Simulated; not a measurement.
# F6FeNb, ωPBEh: a self-consistent calculation at fixed positions

Program: an electronic-structure code (development build), plane waves with its own PAW datasets. The cell is strained, with displaced atoms. It was generated, and needn't be a real material.

## Input

Lengths are in Å, energies in eV and positions fractional. Keys for the starting density, mixing and convergence are left out.

```yaml
crystal:
  lattice:
    - [2.668938, 4.636558, 0.047118]
    - [-2.697939, 4.653302, 0.033784]
    - [0.021322, -3.05579, 4.694027]
  atoms:
    - { symbol: F, position: [0.356111, 0.172957, 0.270157] }
    - { symbol: F, position: [0.738077, 0.349349, 0.260159] }
    - { symbol: F, position: [0.172851, 0.743271, 0.267861] }
    - { symbol: F, position: [0.633391, 0.834123, 0.729382] }
    - { symbol: F, position: [0.262458, 0.652132, 0.744979] }
    - { symbol: F, position: [0.831328, 0.265197, 0.735701] }
    - { symbol: Fe, position: [0.003211, 0.998187, 0.003989] }
    - { symbol: Nb, position: [0.491662, 0.503709, 0.493262] }
kpoints:
  mp_grid: { grid: [3, 3, 2], shift: [0, 0, 0] }
magnetization:
  spin_polarized: false
scf:
  occupations: { method: fermi_dirac }
hamiltonian:
  pseudopotentials: { kind: paw }
  xc: wpbeh
basis:
  ecutwfc: 420
```

## Result

The hybrid ran on the mesh above. Its free energy and density were then corrected to a 4×4×4 mesh, by adding the change that a PBE run showed between the two meshes.

- Free energy: -13886.5785 eV per cell, -1735.8223 eV per atom (its zero depends on the PAW datasets)
- Valence electrons: 71
- k-points at the start of the run: 10
- Spin: not polarised

Electrons near each atom are the smooth valence density's integral over a sphere (radii in Å: F 0.96, Fe 1.40, Nb 1.40). The spheres may overlap, only waves up to 11 Å⁻¹ are summed, and the values aren't ionic charges.

| Atom | Electrons |
|---|---|
| F 1 | 6.80 |
| F 2 | 6.81 |
| F 3 | 6.82 |
| F 4 | 6.79 |
| F 5 | 6.80 |
| F 6 | 6.78 |
| Fe 7 | 15.26 |
| Nb 8 | 12.33 |

Long-wave Fourier components of the smooth valence density, as its integral over the cell times exp(-iG·r), in electrons:

| h k l | d, Å | Re | Im |
|---|---|---|---|
| 0 0 1 | 4.720 | 0.68 | -0.65 |
| 0 1 0 | 4.432 | 2.21 | 0.26 |
| 1 0 0 | 4.421 | 1.29 | -1.05 |
| 1 1 -1 | 4.391 | 1.70 | 0.59 |
| 1 1 0 | 3.915 | 29.7 | -0.50 |
| 0 1 -1 | 3.885 | 28.8 | 0.00 |
| 1 0 -1 | 3.855 | 29.0 | 0.26 |
| 1 0 1 | 2.831 | 10.8 | -0.11 |
| 0 1 1 | 2.825 | 9.67 | -0.05 |
| 1 1 -2 | 2.792 | 10.4 | 0.08 |
| 1 2 -1 | 2.689 | 4.10 | 0.65 |
| 1 -1 0 | 2.683 | 2.87 | 0.16 |
| 2 1 -1 | 2.675 | 3.65 | -0.39 |
| 1 1 1 | 2.437 | 6.82 | -0.79 |

This state isn't known to be the ground state.
